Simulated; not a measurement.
# Cd2Tl4Hf2Se8, PBE: a self-consistent calculation at fixed positions

Program: an electronic-structure code (development build), plane waves with its own PAW datasets. The cell is a slab in vacuum. It was generated, and needn't be a real material.

## Input

Lengths are in Å, energies in eV and positions fractional. Keys for the starting density, mixing and convergence are left out.

```yaml
crystal:
  lattice:
    - [11.177063, 0.0, 0.0]
    - [-1.768089, 9.074799, 0.0]
    - [0.0, 0.0, 14.897902]
  atoms:
    - { symbol: Cd, position: [0.687293, 0.033543, 0.035894] }
    - { symbol: Cd, position: [0.783308, 0.274882, 0.27953] }
    - { symbol: Tl, position: [0.704782, 0.543977, 0.051883] }
    - { symbol: Tl, position: [0.387451, 0.679137, 0.173644] }
    - { symbol: Tl, position: [0.775335, 0.799675, 0.270804] }
    - { symbol: Tl, position: [0.052232, 0.623503, 0.114313] }
    - { symbol: Hf, position: [0.386605, 0.194064, 0.183802] }
    - { symbol: Hf, position: [0.045668, 0.115426, 0.110314] }
    - { symbol: Se, position: [0.550462, 0.43065, 0.24265] }
    - { symbol: Se, position: [0.246551, 0.93884, 0.155633] }
    - { symbol: Se, position: [0.872427, 0.871824, 0.060838] }
    - { symbol: Se, position: [0.220466, 0.365146, 0.156483] }
    - { symbol: Se, position: [0.489013, 0.232668, 0.018928] }
    - { symbol: Se, position: [0.559117, 0.001687, 0.229052] }
    - { symbol: Se, position: [0.964695, 0.096635, 0.264037] }
    - { symbol: Se, position: [0.891911, 0.298438, 0.090439] }
kpoints:
  mp_grid: { grid: [2, 2, 1], shift: [0.5, 0.5, 0.0] }
magnetization:
  spin_polarized: false
scf:
  occupations: { method: fermi_dirac }
  lower_state_search: "off"
hamiltonian:
  pseudopotentials: { kind: paw }
  xc: pbe
basis:
  ecutwfc: 420
```

## Result

- Free energy: -137486.5590 eV per cell, -8592.9099 eV per atom (its zero depends on the PAW datasets)
- Energy extrapolated to zero smearing: -137486.4889 eV per cell
- Valence electrons: 272
- k-points at the start of the run: 2
- Spin: not polarised

Electrons near each atom are the smooth valence density's integral over a sphere (radii in Å: Cd 1.40, Tl 1.40, Hf 1.40, Se 1.40). The spheres may overlap, only waves up to 11 Å⁻¹ are summed, and the values aren't ionic charges.

| Atom | Electrons |
|---|---|
| Cd 1 | 18.45 |
| Cd 2 | 18.45 |
| Tl 3 | 11.10 |
| Tl 4 | 11.13 |
| Tl 5 | 11.11 |
| Tl 6 | 11.10 |
| Hf 7 | 23.74 |
| Hf 8 | 23.80 |
| Se 9 | 14.87 |
| Se 10 | 14.97 |
| Se 11 | 14.93 |
| Se 12 | 15.00 |
| Se 13 | 14.83 |
| Se 14 | 14.82 |
| Se 15 | 15.03 |
| Se 16 | 14.96 |

Long-wave Fourier components of the smooth valence density, as its integral over the cell times exp(-iG·r), in electrons:

| h k l | d, Å | Re | Im |
|---|---|---|---|
| 0 0 1 | 14.898 | 133 | -188 |
| 1 0 0 | 10.971 | -1.23 | 28.0 |
| 0 1 0 | 9.075 | 46.8 | -68.4 |
| 1 0 1 | 8.834 | 12.8 | 7.92 |
| 1 0 -1 | 8.834 | -0.25 | 3.50 |
| 1 -1 0 | 7.759 | 18.2 | -0.82 |
| 0 1 1 | 7.750 | -22.6 | -58.0 |
| 0 1 -1 | 7.750 | 74.4 | 0.02 |
| 0 0 2 | 7.449 | -43.2 | -125 |
| 1 -1 1 | 6.882 | 13.4 | -18.4 |
| 1 -1 -1 | 6.882 | 8.30 | 9.16 |
| 1 1 0 | 6.416 | 11.0 | 13.4 |
| 1 0 2 | 6.163 | -14.5 | 2.58 |
| 1 0 -2 | 6.163 | 50.2 | 32.5 |

This state isn't known to be the ground state.
